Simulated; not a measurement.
# Pt9Y3, a composed functional: a self-consistent calculation at fixed positions

Program: an electronic-structure code (development build), plane waves with its own PAW datasets. The cell is a slab in vacuum. It was generated, and needn't be a real material.

## Input

Lengths are in Å, energies in eV and positions fractional. Keys for the starting density, mixing and convergence are left out.

```yaml
crystal:
  lattice:
    - [4.184551, 0.0, 0.0]
    - [-0.023093, 3.999341, 0.0]
    - [0.0, 0.0, 27.28545189]
  atoms:
    - { symbol: Pt, position: [0.988263, 0.528323, 0.39125106] }
    - { symbol: Pt, position: [0.926386, 0.477038, 0.54036662] }
    - { symbol: Pt, position: [0.862712, 0.490085, 0.67932448] }
    - { symbol: Pt, position: [0.42432, 0.916299, 0.39063625] }
    - { symbol: Pt, position: [0.393802, 0.020935, 0.52752429] }
    - { symbol: Pt, position: [0.41472, 0.976323, 0.68847868] }
    - { symbol: Pt, position: [0.464942, 0.501714, 0.31152132] }
    - { symbol: Pt, position: [0.451285, 0.52967, 0.46494204] }
    - { symbol: Pt, position: [0.433887, 0.517161, 0.59888387] }
    - { symbol: "Y", position: [0.967838, 0.99667, 0.31412836] }
    - { symbol: "Y", position: [0.972455, 0.021327, 0.45545753] }
    - { symbol: "Y", position: [0.868103, 0.988718, 0.60783337] }
kpoints:
  mp_grid: { grid: [4, 5, 1], shift: [0.0, 0.5, 0.0] }
magnetization:
  spin_polarized: false
scf:
  occupations: { method: fermi_dirac }
  lower_state_search: "off"
hamiltonian:
  pseudopotentials: { kind: paw }
  xc: { exchange: r2scan, correlation: pbe }
efield:
  axis: 3
  dipole_correction: true
basis:
  ecutwfc: 500
```

## Result

- Free energy: -124396.4177 eV per cell, -10366.3681 eV per atom (its zero depends on the PAW datasets)
- Energy extrapolated to zero smearing: -124396.2908 eV per cell
- Valence electrons: 195
- k-points at the start of the run: 11
- Spin: not polarised

Electrons near each atom are the smooth valence density's integral over a sphere (radii in Å: Pt 1.40, Y 1.40). The spheres may overlap, only waves up to 11 Å⁻¹ are summed, and the values aren't ionic charges.

| Atom | Electrons |
|---|---|
| Pt 1 | 17.33 |
| Pt 2 | 17.22 |
| Pt 3 | 16.89 |
| Pt 4 | 17.35 |
| Pt 5 | 17.22 |
| Pt 6 | 16.78 |
| Pt 7 | 17.01 |
| Pt 8 | 17.24 |
| Pt 9 | 17.17 |
| Y 10 | 8.90 |
| Y 11 | 9.32 |
| Y 12 | 9.20 |

Long-wave Fourier components of the smooth valence density, as its integral over the cell times exp(-iG·r), in electrons:

| h k l | d, Å | Re | Im |
|---|---|---|---|
| 0 0 1 | 27.285 | -139 | 1.40 |
| 0 0 2 | 13.643 | 28.0 | 0.08 |
| 0 0 3 | 9.095 | 35.0 | -3.11 |
| 0 0 4 | 6.821 | -18.7 | 2.32 |
| 0 0 5 | 5.457 | -18.4 | 5.67 |
| 0 0 6 | 4.548 | 16.0 | -16.3 |
| 1 0 0 | 4.184 | -20.3 | -8.99 |
| 1 0 1 | 4.136 | 4.35 | 8.74 |
| 1 0 -1 | 4.136 | 21.4 | 8.17 |
| 1 0 2 | 4.000 | 10.3 | -5.86 |
| 1 0 -2 | 4.000 | -10.4 | -8.59 |
| 0 1 0 | 3.999 | -21.1 | 10.4 |
| 0 1 1 | 3.957 | 20.6 | -3.06 |
| 0 1 -1 | 3.957 | 10.9 | -11.0 |

This state isn't known to be the ground state.
